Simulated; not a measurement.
# Tm2Cs2Se6Zn2, r2SCAN: a self-consistent calculation at fixed positions

Program: an electronic-structure code (development build), plane waves with its own PAW datasets. The cell is strained, with displaced atoms. It was generated, and needn't be a real material.

## Input

Lengths are in Å, energies in eV and positions fractional. Keys for the starting density, mixing and convergence are left out.

```yaml
crystal:
  lattice:
    - [3.965489, 0.016231, -0.022416]
    - [1.95145, -7.938137, -0.050898]
    - [0.059087, -0.054265, -11.0605]
  atoms:
    - { symbol: Tm, position: [0.935343, 0.017921, 0.99212] }
    - { symbol: Tm, position: [0.02789, 0.986497, 0.508407] }
    - { symbol: Cs, position: [0.720417, 0.520631, 0.74803] }
    - { symbol: Cs, position: [0.282705, 0.478231, 0.242471] }
    - { symbol: Se, position: [0.376492, 0.218317, 0.952959] }
    - { symbol: Se, position: [0.621475, 0.750913, 0.454661] }
    - { symbol: Se, position: [0.601755, 0.757749, 0.05353] }
    - { symbol: Se, position: [0.356095, 0.236058, 0.545519] }
    - { symbol: Se, position: [0.018471, 0.890179, 0.738553] }
    - { symbol: Se, position: [0.939794, 0.103699, 0.252903] }
    - { symbol: Zn, position: [0.458318, 0.096197, 0.74533] }
    - { symbol: Zn, position: [0.542335, 0.924972, 0.255543] }
kpoints:
  mp_grid: { grid: [5, 3, 2], shift: [0.0, 0.5, 0.5] }
magnetization:
  spin_polarized: false
scf:
  occupations: { method: fermi_dirac, width: 0.0164 }
  lower_state_search: standard
hamiltonian:
  pseudopotentials: { kind: paw }
  xc: r2scan
basis:
  ecutwfc: 500
```

## Result

- Free energy: -76752.5727 eV per cell, -6396.0477 eV per atom (its zero depends on the PAW datasets)
- Energy extrapolated to zero smearing: -76752.5568 eV per cell
- Valence electrons: 184
- k-points at the start of the run: 15
- Spin: not polarised

Electrons near each atom are the smooth valence density's integral over a sphere (radii in Å: Tm 1.40, Cs 1.40, Se 1.40, Zn 1.40). The spheres may overlap, only waves up to 11 Å⁻¹ are summed, and the values aren't ionic charges.

| Atom | Electrons |
|---|---|
| Tm 1 | 20.94 |
| Tm 2 | 20.88 |
| Cs 3 | 6.69 |
| Cs 4 | 6.69 |
| Se 5 | 15.26 |
| Se 6 | 15.08 |
| Se 7 | 15.02 |
| Se 8 | 15.09 |
| Se 9 | 15.17 |
| Se 10 | 15.15 |
| Zn 11 | 11.26 |
| Zn 12 | 11.25 |

Long-wave Fourier components of the smooth valence density, as its integral over the cell times exp(-iG·r), in electrons:

| h k l | d, Å | Re | Im |
|---|---|---|---|
| 0 0 1 | 11.060 | -2.16 | 1.62 |
| 0 1 0 | 7.946 | 75.8 | -1.07 |
| 0 1 1 | 6.484 | 8.67 | -2.62 |
| 0 1 -1 | 6.423 | -8.21 | -6.50 |
| 0 0 2 | 5.530 | 25.0 | -3.26 |
| 0 1 2 | 4.560 | 16.1 | -0.02 |
| 0 1 -2 | 4.518 | 11.2 | -0.02 |
| 0 2 0 | 3.973 | 9.15 | -7.66 |
| 1 0 0 | 3.855 | 2.10 | 4.70 |
| 1 1 0 | 3.840 | 2.13 | 3.41 |
| 0 2 1 | 3.751 | -2.67 | -9.58 |
| 0 2 -1 | 3.727 | 3.60 | -8.47 |
| 0 0 3 | 3.687 | 2.91 | 4.79 |
| 1 0 1 | 3.649 | 8.86 | 13.0 |

This state isn't known to be the ground state.
